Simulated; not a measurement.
# As8Ru4, PBE: a self-consistent calculation at fixed positions

Program: an electronic-structure code (development build), plane waves with its own PAW datasets. The cell is a crystal's, with a point defect. It was generated, and needn't be a real material.

## Input

Lengths are in Å, energies in eV and positions fractional. Keys for the starting density, mixing and convergence are left out.

```yaml
crystal:
  lattice:
    - [5.668148, 0.041454, 0.034846]
    - [0.066281, 6.133468, 2.906022]
    - [0.038114, -0.119459, 6.060878]
  atoms:
    - { symbol: As, position: [0.990493, 0.995234, 0.013988] }
    - { symbol: Ru, position: [0.005847, 0.002849, 0.494786] }
    - { symbol: Ru, position: [0.515996, 0.501842, 0.009911] }
    - { symbol: Ru, position: [0.499601, 0.485652, 0.495949] }
    - { symbol: As, position: [0.172672, 0.363564, 0.290663] }
    - { symbol: As, position: [0.185372, 0.379798, 0.830423] }
    - { symbol: As, position: [0.820418, 0.627257, 0.164959] }
    - { symbol: As, position: [0.837157, 0.623072, 0.69632] }
    - { symbol: As, position: [0.649744, 0.116679, 0.193965] }
    - { symbol: Ru, position: [0.62838, 0.114117, 0.69732] }
    - { symbol: As, position: [0.340267, 0.870362, 0.317512] }
    - { symbol: As, position: [0.33614, 0.859521, 0.821283] }
kpoints:
  mp_grid: { grid: [3, 3, 3], shift: [0.5, 0.5, 0.5] }
magnetization:
  spin_polarized: false
scf:
  occupations: { method: fermi_dirac }
  lower_state_search: "off"
hamiltonian:
  pseudopotentials: { kind: paw }
  xc: pbe
basis:
  ecutwfc: 420
```

## Result

- Free energy: -62362.2786 eV per cell, -5196.8566 eV per atom (its zero depends on the PAW datasets)
- Energy extrapolated to zero smearing: -62362.1611 eV per cell
- Valence electrons: 184
- k-points at the start of the run: 14
- Spin: not polarised

Electrons near each atom are the smooth valence density's integral over a sphere (radii in Å: As 1.40, Ru 1.40). The spheres may overlap, only waves up to 11 Å⁻¹ are summed, and the values aren't ionic charges.

| Atom | Electrons |
|---|---|
| As 1 | 14.18 |
| Ru 2 | 15.23 |
| Ru 3 | 15.53 |
| Ru 4 | 15.25 |
| As 5 | 14.19 |
| As 6 | 14.16 |
| As 7 | 14.28 |
| As 8 | 14.12 |
| As 9 | 14.24 |
| Ru 10 | 15.16 |
| As 11 | 14.22 |
| As 12 | 14.31 |

Long-wave Fourier components of the smooth valence density, as its integral over the cell times exp(-iG·r), in electrons:

| h k l | d, Å | Re | Im |
|---|---|---|---|
| 0 1 0 | 6.189 | 0.20 | 0.60 |
| 1 0 0 | 5.667 | -7.86 | -0.81 |
| 0 0 1 | 5.528 | 5.00 | -2.40 |
| 0 1 1 | 5.357 | -7.17 | 0.77 |
| 1 1 0 | 4.212 | 10.5 | 2.00 |
| 1 -1 0 | 4.148 | 16.2 | -2.90 |
| 1 0 1 | 3.967 | 1.42 | 0.88 |
| 1 0 -1 | 3.948 | 1.35 | 3.23 |
| 1 1 1 | 3.928 | -6.02 | -2.83 |
| 1 -1 -1 | 3.858 | -1.51 | 6.32 |
| 0 1 -1 | 3.475 | -1.01 | 3.32 |
| 0 2 1 | 3.348 | 2.01 | -1.25 |
| 0 2 0 | 3.095 | 38.7 | 1.87 |
| 0 1 2 | 3.028 | -0.56 | 2.86 |

This state isn't known to be the ground state.
